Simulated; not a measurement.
# Si4Nb4Ir4, a composed functional: a self-consistent calculation at fixed positions

Program: an electronic-structure code (development build), plane waves with its own PAW datasets. The cell is a slab in vacuum. It was generated, and needn't be a real material.

## Input

Lengths are in Å, energies in eV and positions fractional. Keys for the starting density, mixing and convergence are left out.

```yaml
crystal:
  lattice:
    - [7.335573, 0.0, 0.0]
    - [-1.764473, -7.852909, 0.0]
    - [0.0, 0.0, 10.306364]
  atoms:
    - { symbol: Si, position: [0.543373, 0.505722, 0.271645] }
    - { symbol: Si, position: [0.623984, 0.024841, 0.25004] }
    - { symbol: Si, position: [0.099268, 0.183152, 0.221027] }
    - { symbol: Si, position: [0.092073, 0.692579, 0.220797] }
    - { symbol: Nb, position: [0.781472, 0.816793, 0.254965] }
    - { symbol: Nb, position: [0.42915, 0.246406, 0.111246] }
    - { symbol: Nb, position: [0.471293, 0.889768, 0.054035] }
    - { symbol: Nb, position: [0.848056, 0.44866, 0.199194] }
    - { symbol: Ir, position: [0.303077, 0.518586, 0.107952] }
    - { symbol: Ir, position: [0.087402, 0.957779, 0.026765] }
    - { symbol: Ir, position: [0.756194, 0.10434, 0.080244] }
    - { symbol: Ir, position: [0.642345, 0.567098, 0.036732] }
kpoints:
  mp_grid: { grid: [3, 3, 1], shift: [0.5, 0.0, 0.0] }
magnetization:
  spin_polarized: false
scf:
  occupations: { method: fermi_dirac }
  lower_state_search: "off"
hamiltonian:
  pseudopotentials: { kind: paw }
  xc: { exchange: r2scan, correlation: pbe }
basis:
  ecutwfc: 500
```

## Result

- Free energy: -68577.7472 eV per cell, -5714.8123 eV per atom (its zero depends on the PAW datasets)
- Energy extrapolated to zero smearing: -68577.5292 eV per cell
- Valence electrons: 136
- k-points at the start of the run: 5
- Spin: not polarised

Electrons near each atom are the smooth valence density's integral over a sphere (radii in Å: Si 1.40, Nb 1.40, Ir 1.40). The spheres may overlap, only waves up to 11 Å⁻¹ are summed, and the values aren't ionic charges.

| Atom | Electrons |
|---|---|
| Si 1 | 3.48 |
| Si 2 | 4.44 |
| Si 3 | 3.00 |
| Si 4 | 3.31 |
| Nb 5 | 11.23 |
| Nb 6 | 11.19 |
| Nb 7 | 11.24 |
| Nb 8 | 11.32 |
| Ir 9 | 15.95 |
| Ir 10 | 15.57 |
| Ir 11 | 16.29 |
| Ir 12 | 15.91 |

Long-wave Fourier components of the smooth valence density, as its integral over the cell times exp(-iG·r), in electrons:

| h k l | d, Å | Re | Im |
|---|---|---|---|
| 0 0 1 | 10.306 | 83.5 | -74.3 |
| 0 1 0 | 7.853 | 0.74 | 5.14 |
| 1 0 0 | 7.157 | -13.7 | 17.6 |
| 0 1 1 | 6.246 | 5.42 | 6.43 |
| 0 1 -1 | 6.246 | 4.24 | -6.46 |
| 1 -1 0 | 5.983 | 15.3 | 1.20 |
| 1 0 1 | 5.879 | 0.55 | 6.97 |
| 1 0 -1 | 5.879 | -28.2 | -2.69 |
| 1 -1 1 | 5.174 | 12.5 | -4.75 |
| 1 -1 -1 | 5.174 | 4.82 | 4.92 |
| 0 0 2 | 5.153 | 17.4 | -59.8 |
| 1 1 0 | 4.793 | 10.5 | 4.59 |
| 1 1 1 | 4.346 | 27.1 | 2.62 |
| 1 1 -1 | 4.346 | 7.90 | -4.62 |

This state isn't known to be the ground state.
